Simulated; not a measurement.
# BaMoP2O8, PBE: a self-consistent calculation at fixed positions

Program: an electronic-structure code (development build), plane waves with its own PAW datasets. The cell is a slab in vacuum. It was generated, and needn't be a real material.

## Input

Lengths are in Å, energies in eV and positions fractional. Keys for the starting density, mixing and convergence are left out.

```yaml
crystal:
  lattice:
    - [4.826628, 0.0, 0.0]
    - [1.893117, 4.259076, 0.0]
    - [0.0, 0.0, 14.907809]
  atoms:
    - { symbol: Ba, position: [0.075288, 0.047415, 0.416712] }
    - { symbol: Mo, position: [0.052601, 0.015681, 0.154907], spin: 2.0 }
    - { symbol: P, position: [0.646059, 0.670474, 0.266684] }
    - { symbol: P, position: [0.391559, 0.376556, 0.043282] }
    - { symbol: O, position: [0.306761, 0.830833, 0.252265] }
    - { symbol: O, position: [0.241704, 0.733035, 0.058839] }
    - { symbol: O, position: [0.735971, 0.241989, 0.050343] }
    - { symbol: O, position: [0.772585, 0.333062, 0.252674] }
    - { symbol: O, position: [0.790097, 0.776234, 0.187484] }
    - { symbol: O, position: [0.247762, 0.273326, 0.123514] }
    - { symbol: O, position: [0.731504, 0.719894, 0.365346] }
    - { symbol: O, position: [0.376002, 0.411255, 0.486134] }
kpoints:
  mp_grid: { grid: [4, 4, 1], shift: [0.0, 0.0, 0.0] }
magnetization:
  spin_polarized: true
scf:
  occupations: { method: fermi_dirac }
hamiltonian:
  pseudopotentials: { kind: paw }
  xc: pbe
basis:
  ecutwfc: 420
```

## Result

- Free energy: -16957.7720 eV per cell, -1413.1477 eV per atom (its zero depends on the PAW datasets)
- Energy extrapolated to zero smearing: -16957.7151 eV per cell
- Valence electrons: 82
- k-points at the start of the run: 10
- Spin: collinear
- Total spin moment of the cell: about 0.0 μB

Electrons near each atom are the smooth valence density's integral over a sphere (radii in Å: Ba 1.40, Mo 1.40, P 1.39, O 0.95). The spheres may overlap, only waves up to 11 Å⁻¹ are summed, and the values aren't ionic charges. The spin moments are the program's own, from other spheres that don't overlap.

| Atom | Electrons | Spin moment, μB |
|---|---|---|
| Ba 1 | 7.31 | 0.00 |
| Mo 2 | 13.33 | 0.65 |
| P 3 | 10.21 | 0.00 |
| P 4 | 8.27 | -0.03 |
| O 5 | 6.05 | 0.02 |
| O 6 | 5.94 | 0.00 |
| O 7 | 5.87 | -0.03 |
| O 8 | 6.03 | 0.01 |
| O 9 | 5.91 | 0.00 |
| O 10 | 5.95 | -0.04 |
| O 11 | 5.82 | -0.01 |
| O 12 | 5.32 | -0.91 |

Long-wave Fourier components of the smooth valence density, as its integral over the cell times exp(-iG·r), in electrons:

| h k l | d, Å | Re | Im |
|---|---|---|---|
| 0 0 1 | 14.908 | 11.2 | -52.3 |
| 0 0 2 | 7.454 | -2.40 | -15.7 |
| 0 0 3 | 4.969 | -10.7 | -12.8 |
| 1 0 0 | 4.411 | 6.39 | -3.62 |
| 0 1 0 | 4.259 | 6.11 | 0.21 |
| 1 0 1 | 4.229 | 6.29 | -10.4 |
| 1 0 -1 | 4.229 | 1.19 | 4.34 |
| 0 1 1 | 4.095 | 9.22 | -11.4 |
| 0 1 -1 | 4.095 | -1.23 | 4.00 |
| 1 1 0 | 3.975 | 15.4 | -6.60 |
| 1 1 1 | 3.841 | -3.31 | -4.89 |
| 1 1 -1 | 3.841 | 19.2 | 9.34 |
| 1 0 2 | 3.796 | -13.1 | -16.5 |
| 1 0 -2 | 3.796 | 3.60 | -5.14 |

This state isn't known to be the ground state.
